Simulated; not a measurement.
# YRh, a composed functional: a self-consistent calculation at fixed positions

Program: an electronic-structure code (development build), plane waves with its own PAW datasets. The cell matches entry 2310893 of the Crystallography Open Database, at 1.014 times its volume per atom.

## Input

Lengths are in Å, energies in eV and positions fractional. Keys for the starting density, mixing and convergence are left out.

```yaml
crystal:
  lattice:
    - [3.423215, 0.0, 0.0]
    - [0.0, 3.423215, 0.0]
    - [0.0, 0.0, 3.423215]
  atoms:
    - { symbol: "Y", position: [0.5, 0.5, 0.5] }
    - { symbol: Rh, position: [0.0, 0.0, 0.0] }
kpoints:
  mp_grid: { grid: [3, 3, 3], shift: [0, 0, 0] }
magnetization:
  spin_polarized: false
scf:
  occupations: { method: fermi_dirac }
hamiltonian:
  pseudopotentials: { kind: paw }
  xc: { exchange: pbe, correlation: pbe, exx: { coeff: 0.41 } }
basis:
  ecutwfc: 420
```

## Result

The hybrid ran on the mesh above. Its free energy and density were then corrected to a 5×5×5 mesh, by adding the change that a PBE run showed between the two meshes.

- Free energy: -10259.6181 eV per cell, -5129.8090 eV per atom (its zero depends on the PAW datasets)
- Valence electrons: 28
- k-points at the start of the run: 4
- Spin: not polarised

Electrons near each atom are the smooth valence density's integral over a sphere (radii in Å: Y 1.40, Rh 1.40). The spheres may overlap, only waves up to 11 Å⁻¹ are summed, and the values aren't ionic charges.

| Atom | Electrons |
|---|---|
| Y 1 | 8.90 |
| Rh 2 | 16.31 |

Long-wave Fourier components of the smooth valence density, as its integral over the cell times exp(-iG·r), in electrons:

| h k l | d, Å | Re | Im |
|---|---|---|---|
| 0 0 1 | 3.423 | 5.94 | 0.00 |
| 0 1 0 | 3.423 | 5.94 | 0.00 |
| 1 0 0 | 3.423 | 5.94 | 0.00 |
| 0 1 1 | 2.421 | 12.6 | 0.00 |
| 0 1 -1 | 2.421 | 12.6 | 0.00 |
| 1 0 1 | 2.421 | 12.6 | 0.00 |
| 1 0 -1 | 2.421 | 12.6 | 0.00 |
| 1 1 0 | 2.421 | 12.6 | 0.00 |
| 1 -1 0 | 2.421 | 12.6 | 0.00 |
| 1 1 1 | 1.976 | 3.66 | 0.00 |
| 1 1 -1 | 1.976 | 3.66 | 0.00 |
| 1 -1 1 | 1.976 | 3.66 | 0.00 |
| 1 -1 -1 | 1.976 | 3.66 | 0.00 |
| 0 0 2 | 1.712 | 6.98 | 0.00 |

This state isn't known to be the ground state.
